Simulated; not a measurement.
# Ir2O4, PBE +U: a self-consistent calculation at fixed positions

Program: an electronic-structure code (development build), plane waves with its own PAW datasets. The cell is a known structure type with other elements put in, at an estimated volume. It was generated, and needn't be a real material.

## Input

Lengths are in Å, energies in eV and positions fractional. Keys for the starting density, mixing and convergence are left out.

```yaml
crystal:
  lattice:
    - [4.67772155, 0.0, 0.0]
    - [0.0, 4.67772155, 0.0]
    - [0.0, 0.0, 3.0749081]
  atoms:
    - { symbol: Ir, position: [0.0, 0.0, 0.0], spin: 5.0 }
    - { symbol: Ir, position: [0.5, 0.5, 0.5], spin: 5.0 }
    - { symbol: O, position: [0.304, 0.304, 0.0] }
    - { symbol: O, position: [0.696, 0.696, 0.0] }
    - { symbol: O, position: [0.804, 0.196, 0.5] }
    - { symbol: O, position: [0.196, 0.804, 0.5] }
kpoints:
  mp_grid: { grid: [4, 4, 6], shift: [0.5, 0.5, 0.5] }
magnetization:
  spin_polarized: true
scf:
  occupations: { method: fermi_dirac }
hamiltonian:
  pseudopotentials: { kind: paw }
  xc: pbe
  hubbard:
    projectors: all-electron-ortho-atomic
    sites: [{ species: Ir, l: d, u_eff: 3.24 }]
basis:
  ecutwfc: 420
```

## Result

- Free energy: -26130.2557 eV per cell, -4355.0426 eV per atom (its zero depends on the PAW datasets)
- Energy extrapolated to zero smearing: -26130.2033 eV per cell
- Valence electrons: 58
- k-points at the start of the run: 9
- Spin: collinear, with every site's spin moment under 0.01 μB

Electrons near each atom are the smooth valence density's integral over a sphere (radii in Å: Ir 1.40, O 0.95). The spheres may overlap, only waves up to 11 Å⁻¹ are summed, and the values aren't ionic charges.

| Atom | Electrons |
|---|---|
| Ir 1 | 16.40 |
| Ir 2 | 16.40 |
| O 3 | 5.72 |
| O 4 | 5.72 |
| O 5 | 5.72 |
| O 6 | 5.72 |

Long-wave Fourier components of the smooth valence density, as its integral over the cell times exp(-iG·r), in electrons:

| h k l | d, Å | Re | Im |
|---|---|---|---|
| 1 1 0 | 3.308 | 23.3 | 0.00 |
| 1 -1 0 | 3.308 | 23.3 | 0.00 |
| 0 1 1 | 2.570 | 11.4 | 0.00 |
| 0 1 -1 | 2.570 | 11.4 | 0.00 |
| 1 0 1 | 2.570 | 11.4 | 0.00 |
| 1 0 -1 | 2.570 | 11.4 | 0.00 |
| 0 2 0 | 2.339 | 3.62 | 0.00 |
| 2 0 0 | 2.339 | 3.62 | 0.00 |
| 1 1 1 | 2.252 | -12.2 | 0.00 |
| 1 1 -1 | 2.252 | -12.2 | 0.00 |
| 1 -1 1 | 2.252 | 12.2 | 0.00 |
| 1 -1 -1 | 2.252 | 12.2 | 0.00 |
| 1 2 0 | 2.092 | 7.53 | 0.00 |
| 1 -2 0 | 2.092 | -7.53 | 0.00 |

This state isn't known to be the ground state.
